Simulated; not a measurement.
# Cs2Cl4Ag2, r2SCAN: a self-consistent calculation at fixed positions

Program: an electronic-structure code (development build), plane waves with its own PAW datasets. The cell is strained, with displaced atoms. It was generated, and needn't be a real material. It carries a charge of +1 e.

## Input

Lengths are in Å, energies in eV and positions fractional. Keys for the starting density, mixing and convergence are left out.

```yaml
crystal:
  lattice:
    - [4.323977, -0.021709, 0.113055]
    - [2.209636, -9.573493, -0.061187]
    - [-0.146954, -0.069712, -5.72674]
  atoms:
    - { symbol: Cs, position: [0.604016, 0.827042, 0.859958], spin: 0.125 }
    - { symbol: Cs, position: [0.484529, 0.184004, 0.258561], spin: 0.125 }
    - { symbol: Cl, position: [0.110403, 0.597221, 0.756064], spin: 0.125 }
    - { symbol: Cl, position: [0.727715, 0.432799, 0.198577], spin: 0.125 }
    - { symbol: Ag, position: [0.791492, 0.414781, 0.695021], spin: 0.125 }
    - { symbol: Ag, position: [0.233871, 0.543119, 0.204904], spin: 0.125 }
    - { symbol: Cl, position: [0.028768, 0.131109, 0.699082], spin: 0.125 }
    - { symbol: Cl, position: [0.066423, 0.885609, 0.211796], spin: 0.125 }
kpoints:
  mp_grid: { grid: [4, 2, 3], shift: [0.0, 0.0, 0.5] }
magnetization:
  spin_polarized: true
scf:
  occupations: { method: fermi_dirac, width: 0.0783 }
hamiltonian:
  pseudopotentials: { kind: paw }
  xc: r2scan
basis:
  ecutwfc: 500
total_charge: 1.0
```

## Result

- Free energy: -30927.0807 eV per cell, -3865.8851 eV per atom (its zero depends on the PAW datasets)
- Energy extrapolated to zero smearing: -30927.0088 eV per cell
- Valence electrons: 83
- k-points at the start of the run: 14
- Spin: collinear
- Total spin moment of the cell: about 0.7 μB

Electrons near each atom are the smooth valence density's integral over a sphere (radii in Å: Cs 1.40, Cl 1.28, Ag 1.40). The spheres may overlap, only waves up to 11 Å⁻¹ are summed, and the values aren't ionic charges. The spin moments are the program's own, from other spheres that don't overlap.

| Atom | Electrons | Spin moment, μB |
|---|---|---|
| Cs 1 | 6.71 | 0.02 |
| Cs 2 | 6.69 | 0.00 |
| Cl 3 | 6.20 | 0.05 |
| Cl 4 | 6.36 | 0.03 |
| Ag 5 | 17.77 | 0.06 |
| Ag 6 | 18.04 | 0.05 |
| Cl 7 | 6.10 | 0.13 |
| Cl 8 | 6.10 | 0.28 |

Long-wave Fourier components of the smooth valence density, as the integral over the cell of the density times exp(-iG·r), in electrons:

| h k l | d, Å | Re | Im |
|---|---|---|---|
| 0 1 0 | 9.560 | -27.9 | -4.03 |
| 0 0 1 | 5.720 | 4.35 | -1.54 |
| 0 1 1 | 4.963 | 4.73 | 10.4 |
| 0 1 -1 | 4.855 | -4.81 | 7.62 |
| 0 2 0 | 4.780 | 19.9 | 5.14 |
| 1 1 0 | 4.223 | 8.52 | 0.43 |
| 1 0 0 | 4.203 | 9.15 | 0.88 |
| 0 2 1 | 3.713 | -7.69 | -7.03 |
| 0 2 -1 | 3.624 | 9.65 | 5.80 |
| 1 2 0 | 3.594 | -17.9 | -6.03 |
| 1 -1 0 | 3.558 | -15.9 | -1.62 |
| 1 0 -1 | 3.482 | 19.3 | -13.4 |
| 1 1 -1 | 3.474 | -29.3 | 12.1 |
| 1 1 1 | 3.326 | 24.9 | 3.10 |

This state isn't known to be the ground state.
